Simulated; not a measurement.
# Hf2Se4, PBE: a self-consistent calculation at fixed positions

Program: an electronic-structure code (development build), plane waves with its own PAW datasets. The cell is a known structure type with other elements put in, then strained and with its atoms displaced. It was generated, and needn't be a real material.

## Input

Lengths are in Å, energies in eV and positions fractional. Keys for the starting density, mixing and convergence are left out.

```yaml
crystal:
  lattice:
    - [4.238293, -0.125859, 0.025169]
    - [2.366617, -8.80602, 0.147891]
    - [-0.024934, 0.068173, -4.127086]
  atoms:
    - { symbol: Hf, position: [0.128725, 0.819869, 0.724773] }
    - { symbol: Hf, position: [0.802763, 0.183013, 0.241498] }
    - { symbol: Se, position: [0.74406, 0.499497, 0.749624] }
    - { symbol: Se, position: [0.259057, 0.503849, 0.340449] }
    - { symbol: Se, position: [0.430529, 0.147801, 0.726305] }
    - { symbol: Se, position: [0.453343, 0.912991, 0.234705] }
kpoints:
  mp_grid: { grid: [5, 2, 4], shift: [0.5, 0.5, 0.5] }
magnetization:
  spin_polarized: false
scf:
  occupations: { method: fermi_dirac }
  lower_state_search: "off"
hamiltonian:
  pseudopotentials: { kind: paw }
  xc: pbe
basis:
  ecutwfc: 420
```

## Result

- Free energy: -53319.5773 eV per cell, -8886.5962 eV per atom (its zero depends on the PAW datasets)
- Energy extrapolated to zero smearing: -53319.4712 eV per cell
- Valence electrons: 116
- k-points at the start of the run: 20
- Spin: not polarised

Electrons near each atom are the smooth valence density's integral over a sphere (radii in Å: Hf 1.40, Se 1.40). The spheres may overlap, only waves up to 11 Å⁻¹ are summed, and the values aren't ionic charges.

| Atom | Electrons |
|---|---|
| Hf 1 | 23.61 |
| Hf 2 | 23.68 |
| Se 3 | 14.77 |
| Se 4 | 14.80 |
| Se 5 | 15.08 |
| Se 6 | 15.03 |

Long-wave Fourier components of the smooth valence density, as the integral over the cell of the density times exp(-iG·r), in electrons:

| h k l | d, Å | Re | Im |
|---|---|---|---|
| 0 1 0 | 8.729 | 12.1 | -4.13 |
| 0 2 0 | 4.364 | 1.29 | -1.02 |
| 1 1 0 | 4.169 | 21.5 | 4.81 |
| 0 0 1 | 4.125 | -9.68 | 1.70 |
| 1 0 0 | 4.060 | -4.53 | -4.58 |
| 0 1 -1 | 3.776 | 24.5 | 3.05 |
| 0 1 1 | 3.685 | -13.0 | -6.63 |
| 1 2 0 | 3.521 | 6.08 | 2.43 |
| 1 -1 0 | 3.333 | -33.0 | -13.1 |
| 0 2 -1 | 3.046 | 2.88 | 5.75 |
| 1 1 -1 | 2.959 | -4.40 | -4.52 |
| 0 2 1 | 2.952 | -10.2 | -5.66 |
| 0 3 0 | 2.909 | -64.4 | 8.48 |
| 1 1 1 | 2.906 | 1.58 | -11.5 |

This state isn't known to be the ground state.
